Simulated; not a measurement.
# P2O8In2, PBE: a self-consistent calculation at fixed positions

Program: an electronic-structure code (development build), plane waves with its own PAW datasets. The cell is a known structure type with other elements put in, at an estimated volume. It was generated, and needn't be a real material.

## Input

Lengths are in Å, energies in eV and positions fractional. Keys for the starting density, mixing and convergence are left out.

```yaml
crystal:
  lattice:
    - [-3.44407, 3.44407, 3.022449]
    - [3.44407, -3.44407, 3.022449]
    - [3.44407, 3.44407, -3.022449]
  atoms:
    - { symbol: P, position: [0.625, 0.375, 0.25] }
    - { symbol: P, position: [0.375, 0.625, 0.75] }
    - { symbol: O, position: [0.298, 0.234, 0.064] }
    - { symbol: O, position: [0.234, 0.67, 0.936] }
    - { symbol: O, position: [0.67, 0.234, 0.436] }
    - { symbol: O, position: [0.234, 0.298, 0.564] }
    - { symbol: O, position: [0.702, 0.766, 0.936] }
    - { symbol: O, position: [0.766, 0.702, 0.436] }
    - { symbol: O, position: [0.33, 0.766, 0.564] }
    - { symbol: O, position: [0.766, 0.33, 0.064] }
    - { symbol: In, position: [0.875, 0.125, 0.75] }
    - { symbol: In, position: [0.125, 0.875, 0.25] }
kpoints:
  mp_grid: { grid: [4, 4, 4], shift: [0.0, 0.0, 0.0] }
magnetization:
  spin_polarized: false
scf:
  occupations: { method: fermi_dirac, width: 0.0112 }
  lower_state_search: "off"
hamiltonian:
  pseudopotentials: { kind: paw }
  xc: pbe
basis:
  ecutwfc: 420
```

## Result

- Free energy: -17248.4444 eV per cell, -1437.3704 eV per atom (its zero depends on the PAW datasets)
- Energy extrapolated to zero smearing: -17248.4444 eV per cell
- Valence electrons: 84
- k-points at the start of the run: 13
- Spin: not polarised

Electrons near each atom are the smooth valence density's integral over a sphere (radii in Å: P 1.39, O 0.95, In 1.40). The spheres may overlap, only waves up to 11 Å⁻¹ are summed, and the values aren't ionic charges.

| Atom | Electrons |
|---|---|
| P 1 | 9.77 |
| P 2 | 9.77 |
| O 3 | 5.88 |
| O 4 | 5.88 |
| O 5 | 5.88 |
| O 6 | 5.88 |
| O 7 | 5.88 |
| O 8 | 5.88 |
| O 9 | 5.88 |
| O 10 | 5.88 |
| In 11 | 11.11 |
| In 12 | 11.11 |

Long-wave Fourier components of the smooth valence density, as the integral over the cell of the density times exp(-iG·r), in electrons:

| h k l | d, Å | Re | Im |
|---|---|---|---|
| 0 1 0 | 4.543 | 3.39 | 0.00 |
| 0 1 -1 | 4.543 | -3.39 | 0.00 |
| 1 0 0 | 4.543 | 3.39 | 0.00 |
| 1 0 -1 | 4.543 | 3.39 | 0.00 |
| 1 -1 1 | 3.444 | -26.2 | 0.00 |
| 1 -1 -1 | 3.444 | 26.2 | 0.00 |
| 0 1 1 | 2.745 | 0.27 | 0.00 |
| 0 1 -2 | 2.745 | -0.27 | 0.00 |
| 1 0 1 | 2.745 | -0.27 | 0.00 |
| 1 0 -2 | 2.745 | -0.27 | 0.00 |
| 1 -2 0 | 2.745 | -0.27 | 0.00 |
| 1 -2 1 | 2.745 | -0.27 | 0.00 |
| 2 -1 0 | 2.745 | -0.27 | 0.00 |
| 2 -1 -1 | 2.745 | 0.27 | 0.00 |

This state isn't known to be the ground state.
